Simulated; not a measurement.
# Rb2PbCl6, r2SCAN with spin-orbit coupling: a self-consistent calculation at fixed positions

Program: an electronic-structure code (development build), plane waves with its own PAW datasets. The cell matches entry 1541551 of the Crystallography Open Database, at 0.974 times its volume per atom.

## Input

Lengths are in Å, energies in eV and positions fractional. Keys for the starting density, mixing and convergence are left out.

```yaml
crystal:
  lattice:
    - [0.0, 5.063593, 5.063593]
    - [5.063593, 0.0, 5.063593]
    - [5.063593, 5.063593, 0.0]
  atoms:
    - { symbol: Rb, position: [0.25, 0.25, 0.25] }
    - { symbol: Rb, position: [0.75, 0.75, 0.75] }
    - { symbol: Pb, position: [0.0, 0.0, 0.0] }
    - { symbol: Cl, position: [0.76, 0.24, 0.24] }
    - { symbol: Cl, position: [0.24, 0.76, 0.24] }
    - { symbol: Cl, position: [0.24, 0.76, 0.76] }
    - { symbol: Cl, position: [0.76, 0.24, 0.76] }
    - { symbol: Cl, position: [0.24, 0.24, 0.76] }
    - { symbol: Cl, position: [0.76, 0.76, 0.24] }
kpoints:
  mp_grid: { grid: [3, 3, 3], shift: [0.0, 0.0, 0.0] }
magnetization:
  noncollinear: true
  spin_orbit: true
scf:
  occupations: { method: fermi_dirac }
hamiltonian:
  pseudopotentials: { kind: paw_fr }
  xc: r2scan
basis:
  ecutwfc: 500
```

## Result

- Free energy: -24947.8471 eV per cell, -2771.9830 eV per atom (its zero depends on the PAW datasets)
- Energy extrapolated to zero smearing: -24947.8471 eV per cell
- Valence electrons: 74
- k-points at the start of the run: 4
- Spin: spinor wavefunctions, with every site's spin moment under 0.01 μB

Electrons near each atom are the smooth valence density's integral over a sphere (radii in Å: Rb 1.40, Pb 1.40, Cl 1.28). The spheres may overlap, only waves up to 11 Å⁻¹ are summed, and the values aren't ionic charges.

| Atom | Electrons |
|---|---|
| Rb 1 | 7.44 |
| Rb 2 | 7.44 |
| Pb 3 | 12.21 |
| Cl 4 | 6.26 |
| Cl 5 | 6.26 |
| Cl 6 | 6.26 |
| Cl 7 | 6.26 |
| Cl 8 | 6.26 |
| Cl 9 | 6.26 |

Long-wave Fourier components of the smooth valence density, as its integral over the cell times exp(-iG·r), in electrons:

| h k l | d, Å | Re | Im |
|---|---|---|---|
| 0 0 1 | 5.847 | 13.6 | 0.00 |
| 0 1 0 | 5.847 | 13.6 | 0.00 |
| 1 0 0 | 5.847 | 13.6 | 0.00 |
| 1 1 1 | 5.847 | 13.6 | 0.00 |
| 0 1 1 | 5.064 | 8.84 | 0.00 |
| 1 0 1 | 5.064 | 8.84 | 0.00 |
| 1 1 0 | 5.064 | 8.84 | 0.00 |
| 0 1 -1 | 3.580 | 10.1 | 0.00 |
| 1 0 -1 | 3.580 | 10.1 | 0.00 |
| 1 1 2 | 3.580 | 10.1 | 0.00 |
| 1 2 1 | 3.580 | 10.1 | 0.00 |
| 1 -1 0 | 3.580 | 10.1 | 0.00 |
| 2 1 1 | 3.580 | 10.1 | 0.00 |
| 0 1 2 | 3.054 | 7.07 | 0.00 |

This state isn't known to be the ground state.
